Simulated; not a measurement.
# Eu2Ir2Rh6, a composed functional: a self-consistent calculation at fixed positions

Program: an electronic-structure code (development build), plane waves with its own PAW datasets. The cell is a known structure type with other elements put in, at an estimated volume. It was generated, and needn't be a real material.

## Input

Lengths are in Å, energies in eV and positions fractional. Keys for the starting density, mixing and convergence are left out.

```yaml
crystal:
  lattice:
    - [3.512654, 0.0, 0.0]
    - [1.756327, -5.533598, 0.0]
    - [0.0, 0.0, -8.175322]
  atoms:
    - { symbol: Eu, position: [0.25028, 0.49944, 0.013] }
    - { symbol: Eu, position: [0.74972, 0.50056, 0.513] }
    - { symbol: Ir, position: [0.0002, 0.9996, 0.761] }
    - { symbol: Ir, position: [0.9998, 0.0004, 0.261] }
    - { symbol: Rh, position: [0.92547, 0.14906, 0.00793] }
    - { symbol: Rh, position: [0.07453, 0.85094, 0.50793] }
    - { symbol: Rh, position: [0.62873, 0.74254, 0.80835] }
    - { symbol: Rh, position: [0.37127, 0.25746, 0.30835] }
    - { symbol: Rh, position: [0.62505, 0.7499, 0.20729] }
    - { symbol: Rh, position: [0.37495, 0.2501, 0.70729] }
kpoints:
  mp_grid: { grid: [5, 3, 3], shift: [0.0, 0.0, 0.0] }
magnetization:
  spin_polarized: false
scf:
  occupations: { method: fermi_dirac }
  lower_state_search: standard
hamiltonian:
  pseudopotentials: { kind: paw }
  xc: { exchange: r2scan, correlation: pbesol }
basis:
  ecutwfc: 500
```

## Result

- Free energy: -80022.4781 eV per cell, -8002.2478 eV per atom (its zero depends on the PAW datasets)
- Energy extrapolated to zero smearing: -80022.3129 eV per cell
- Valence electrons: 170
- k-points at the start of the run: 16
- Spin: not polarised

Electrons near each atom are the smooth valence density's integral over a sphere (radii in Å: Eu 1.40, Ir 1.40, Rh 1.40). The spheres may overlap, only waves up to 11 Å⁻¹ are summed, and the values aren't ionic charges.

| Atom | Electrons |
|---|---|
| Eu 1 | 15.19 |
| Eu 2 | 15.19 |
| Ir 3 | 17.31 |
| Ir 4 | 17.31 |
| Rh 5 | 17.05 |
| Rh 6 | 17.05 |
| Rh 7 | 16.81 |
| Rh 8 | 16.81 |
| Rh 9 | 16.84 |
| Rh 10 | 16.84 |

Long-wave Fourier components of the smooth valence density, as its integral over the cell times exp(-iG·r), in electrons:

| h k l | d, Å | Re | Im |
|---|---|---|---|
| 0 1 0 | 5.534 | 16.8 | 0.00 |
| 0 1 1 | 4.582 | -0.31 | -5.13 |
| 0 1 -1 | 4.582 | 0.31 | -5.13 |
| 0 0 2 | 4.088 | -16.9 | 1.06 |
| 1 0 0 | 3.348 | 9.95 | 0.00 |
| 1 1 0 | 3.348 | 9.96 | 0.00 |
| 0 1 2 | 3.288 | -27.5 | 4.27 |
| 0 1 -2 | 3.288 | -27.5 | -4.27 |
| 1 0 1 | 3.098 | -0.94 | 0.19 |
| 1 0 -1 | 3.098 | 0.94 | 0.19 |
| 1 1 1 | 3.098 | 0.94 | -0.20 |
| 1 1 -1 | 3.098 | -0.94 | -0.20 |
| 0 2 0 | 2.767 | -9.98 | 0.00 |
| 0 2 1 | 2.621 | 0.66 | -18.5 |

This state isn't known to be the ground state.
